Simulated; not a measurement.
# S8P2Ag6, a composed functional: a self-consistent calculation at fixed positions

Program: an electronic-structure code (development build), plane waves with its own PAW datasets. The cell is a known structure type with other elements put in, then strained and with its atoms displaced. It was generated, and needn't be a real material.

## Input

Lengths are in Å, energies in eV and positions fractional. Keys for the starting density, mixing and convergence are left out.

```yaml
crystal:
  lattice:
    - [7.6184, -0.036306, -0.097166]
    - [-0.031447, 6.582455, 0.012232]
    - [-0.080612, 0.011716, 6.337083]
  atoms:
    - { symbol: S, position: [0.514204, 0.33792, 0.127831] }
    - { symbol: S, position: [0.015267, 0.653632, 0.639433] }
    - { symbol: S, position: [0.265306, 0.09628, 0.624898] }
    - { symbol: S, position: [0.257895, 0.888953, 0.192669] }
    - { symbol: S, position: [0.748385, 0.15134, 0.606425] }
    - { symbol: S, position: [0.764675, 0.832901, 0.14108] }
    - { symbol: P, position: [0.478819, 0.689593, 0.014755] }
    - { symbol: P, position: [0.056473, 0.329728, 0.455112] }
    - { symbol: Ag, position: [0.465573, 0.314639, 0.474043] }
    - { symbol: Ag, position: [0.982174, 0.663788, 0.984078] }
    - { symbol: S, position: [0.46659, 0.704533, 0.645378] }
    - { symbol: S, position: [0.010238, 0.339359, 0.146118] }
    - { symbol: Ag, position: [0.285914, 0.173728, 0.97961] }
    - { symbol: Ag, position: [0.232668, 0.841812, 0.491579] }
    - { symbol: Ag, position: [0.719765, 0.126816, 0.016359] }
    - { symbol: Ag, position: [0.7533, 0.829697, 0.485221] }
kpoints:
  mp_grid: { grid: [3, 3, 3], shift: [0.0, 0.0, 0.0] }
magnetization:
  spin_polarized: false
scf:
  occupations: { method: fermi_dirac }
  lower_state_search: "off"
hamiltonian:
  pseudopotentials: { kind: paw }
  xc:
    exchange: { pbe: { weight: 1.0, kappa: 0.79, mu: 0.275 } }
    correlation: pbe
basis:
  ecutwfc: 420
```

## Result

- Free energy: -54612.4989 eV per cell, -3413.2812 eV per atom (its zero depends on the PAW datasets)
- Energy extrapolated to zero smearing: -54612.3808 eV per cell
- Valence electrons: 172
- k-points at the start of the run: 14
- Spin: not polarised

Electrons near each atom are the smooth valence density's integral over a sphere (radii in Å: S 1.32, P 1.39, Ag 1.40). The spheres may overlap, only waves up to 11 Å⁻¹ are summed, and the values aren't ionic charges.

| Atom | Electrons |
|---|---|
| S 1 | 5.71 |
| S 2 | 5.58 |
| S 3 | 6.27 |
| S 4 | 6.00 |
| S 5 | 5.32 |
| S 6 | 5.84 |
| P 7 | 4.22 |
| P 8 | 4.57 |
| Ag 9 | 18.29 |
| Ag 10 | 18.40 |
| S 11 | 5.44 |
| S 12 | 5.59 |
| Ag 13 | 18.44 |
| Ag 14 | 19.53 |
| Ag 15 | 18.45 |
| Ag 16 | 18.43 |

Long-wave Fourier components of the smooth valence density, as the integral over the cell of the density times exp(-iG·r), in electrons:

| h k l | d, Å | Re | Im |
|---|---|---|---|
| 1 0 0 | 7.616 | -5.17 | -4.91 |
| 0 1 0 | 6.582 | 22.4 | 2.06 |
| 0 0 1 | 6.335 | -2.16 | -6.19 |
| 1 -1 0 | 5.004 | 0.56 | -27.4 |
| 1 1 0 | 4.957 | -13.9 | 31.8 |
| 1 0 -1 | 4.933 | 12.6 | 5.07 |
| 1 0 1 | 4.811 | 20.3 | 10.0 |
| 0 1 1 | 4.573 | -5.74 | -21.0 |
| 0 1 -1 | 4.557 | 1.55 | -19.5 |
| 1 -1 -1 | 3.964 | -14.1 | 1.58 |
| 1 1 -1 | 3.931 | -18.0 | 7.68 |
| 1 -1 1 | 3.890 | -11.0 | -2.65 |
| 1 1 1 | 3.878 | -14.1 | 2.65 |
| 2 0 0 | 3.808 | -24.0 | 8.10 |

This state isn't known to be the ground state.
